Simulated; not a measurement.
# Cl2In2Si, PBE: a self-consistent calculation at fixed positions

Program: an electronic-structure code (development build), plane waves with its own PAW datasets. The cell is a known structure type with other elements put in, then strained and with its atoms displaced. It was generated, and needn't be a real material.

## Input

Lengths are in Å, energies in eV and positions fractional. Keys for the starting density, mixing and convergence are left out.

```yaml
crystal:
  lattice:
    - [1.869222, 3.280891, -0.011415]
    - [-1.909851, 3.304349, -0.062005]
    - [0.127163, -0.106548, 9.3376]
  atoms:
    - { symbol: Cl, position: [0.325429, 0.322035, 0.835958] }
    - { symbol: Cl, position: [0.66528, 0.639492, 0.157243] }
    - { symbol: In, position: [0.355084, 0.329758, 0.342768] }
    - { symbol: In, position: [0.642282, 0.690642, 0.649] }
    - { symbol: Si, position: [0.007945, 0.995077, 0.496756] }
kpoints:
  mp_grid: { grid: [6, 6, 2], shift: [0.0, 0.5, 0.5] }
magnetization:
  spin_polarized: false
scf:
  occupations: { method: fermi_dirac }
  lower_state_search: "off"
hamiltonian:
  pseudopotentials: { kind: paw }
  xc: pbe
basis:
  ecutwfc: 420
```

## Result

- Free energy: -13991.9286 eV per cell, -2798.3857 eV per atom (its zero depends on the PAW datasets)
- Energy extrapolated to zero smearing: -13991.9077 eV per cell
- Valence electrons: 44
- k-points at the start of the run: 36
- Spin: not polarised

Electrons near each atom are the smooth valence density's integral over a sphere (radii in Å: Cl 1.28, In 1.40, Si 1.40). The spheres may overlap, only waves up to 11 Å⁻¹ are summed, and the values aren't ionic charges.

| Atom | Electrons |
|---|---|
| Cl 1 | 6.16 |
| Cl 2 | 6.16 |
| In 3 | 11.47 |
| In 4 | 11.48 |
| Si 5 | 3.55 |

Long-wave Fourier components of the smooth valence density, as its integral over the cell times exp(-iG·r), in electrons:

| h k l | d, Å | Re | Im |
|---|---|---|---|
| 0 0 1 | 9.333 | -10.4 | -0.28 |
| 0 0 2 | 4.667 | -8.87 | -0.44 |
| 0 1 0 | 3.294 | -9.65 | -0.04 |
| 1 1 0 | 3.292 | -9.52 | -0.19 |
| 1 0 0 | 3.260 | -12.3 | -0.27 |
| 0 1 -1 | 3.140 | 6.59 | -2.16 |
| 1 1 -1 | 3.126 | -4.90 | 1.11 |
| 0 0 3 | 3.111 | 6.46 | 0.62 |
| 1 0 1 | 3.089 | -2.01 | 0.07 |
| 1 1 1 | 3.083 | 6.86 | -1.71 |
| 0 1 1 | 3.073 | -5.71 | 0.66 |
| 1 0 -1 | 3.066 | 6.90 | -0.24 |
| 0 1 -2 | 2.736 | -12.0 | 0.88 |
| 1 1 -2 | 2.719 | 20.3 | -0.86 |

This state isn't known to be the ground state.
